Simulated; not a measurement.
# Re2Mn2Hg8, PBE with spin-orbit coupling: a self-consistent calculation at fixed positions

Program: an electronic-structure code (development build), plane waves with its own PAW datasets. The cell is a known structure type with other elements put in, then strained and with its atoms displaced. It was generated, and needn't be a real material.

## Input

Lengths are in Å, energies in eV and positions fractional. Keys for the starting density, mixing and convergence are left out.

```yaml
crystal:
  lattice:
    - [6.441526, 0.16632, -0.000222]
    - [0.195053, 7.556807, -0.021279]
    - [-0.328615, -0.027651, 6.741951]
  atoms:
    - { symbol: Re, position: [0.002958, 0.157023, 0.267135] }
    - { symbol: Re, position: [0.997998, 0.824162, 0.753573] }
    - { symbol: Mn, position: [0.48728, 0.678225, 0.245602] }
    - { symbol: Mn, position: [0.4938, 0.322521, 0.752128] }
    - { symbol: Hg, position: [0.220763, 0.104527, 0.952601] }
    - { symbol: Hg, position: [0.808477, 0.110298, 0.581508] }
    - { symbol: Hg, position: [0.803392, 0.895592, 0.060743] }
    - { symbol: Hg, position: [0.21241, 0.887317, 0.428118] }
    - { symbol: Hg, position: [0.266679, 0.366556, 0.398147] }
    - { symbol: Hg, position: [0.737669, 0.373223, 0.112394] }
    - { symbol: Hg, position: [0.759022, 0.629415, 0.623912] }
    - { symbol: Hg, position: [0.232576, 0.623726, 0.876253] }
kpoints:
  mp_grid: { grid: [3, 3, 3], shift: [0.5, 0.5, 0.5] }
magnetization:
  noncollinear: true
  spin_orbit: true
scf:
  occupations: { method: fermi_dirac }
hamiltonian:
  pseudopotentials: { kind: paw_fr }
  xc: pbe
basis:
  ecutwfc: 420
```

## Result

- Free energy: -140401.5546 eV per cell, -11700.1296 eV per atom (its zero depends on the PAW datasets)
- Energy extrapolated to zero smearing: -140401.0971 eV per cell
- Valence electrons: 220
- k-points at the start of the run: 14
- Spin: spinor wavefunctions, with every site's spin moment under 0.01 μB

Electrons near each atom are the smooth valence density's integral over a sphere (radii in Å: Re 1.40, Mn 1.40, Hg 1.40). The spheres may overlap, only waves up to 11 Å⁻¹ are summed, and the values aren't ionic charges.

| Atom | Electrons |
|---|---|
| Re 1 | 13.73 |
| Re 2 | 14.12 |
| Mn 3 | 13.92 |
| Mn 4 | 13.96 |
| Hg 5 | 18.59 |
| Hg 6 | 18.69 |
| Hg 7 | 18.66 |
| Hg 8 | 18.68 |
| Hg 9 | 18.63 |
| Hg 10 | 18.63 |
| Hg 11 | 18.73 |
| Hg 12 | 18.88 |

Long-wave Fourier components of the smooth valence density, as its integral over the cell times exp(-iG·r), in electrons:

| h k l | d, Å | Re | Im |
|---|---|---|---|
| 0 1 0 | 7.549 | 7.58 | 0.46 |
| 0 0 1 | 6.742 | 0.74 | 2.45 |
| 1 0 0 | 6.428 | 18.2 | -2.96 |
| 0 1 -1 | 5.043 | 13.7 | 4.98 |
| 1 1 0 | 5.023 | 37.7 | 4.70 |
| 0 1 1 | 5.014 | -11.2 | -2.40 |
| 1 -1 0 | 4.775 | 36.8 | -5.40 |
| 1 0 -1 | 4.769 | 2.86 | -1.63 |
| 1 0 1 | 4.543 | -5.11 | 5.94 |
| 1 1 -1 | 4.111 | 37.3 | 6.49 |
| 1 -1 -1 | 3.957 | -32.0 | -2.19 |
| 1 1 1 | 3.950 | -40.4 | -2.35 |
| 1 -1 1 | 3.838 | 30.4 | -6.57 |
| 0 2 0 | 3.775 | -14.4 | -1.09 |

A later search on this cell and these settings reached a state 384 meV per atom lower, so the state above isn't the ground state.
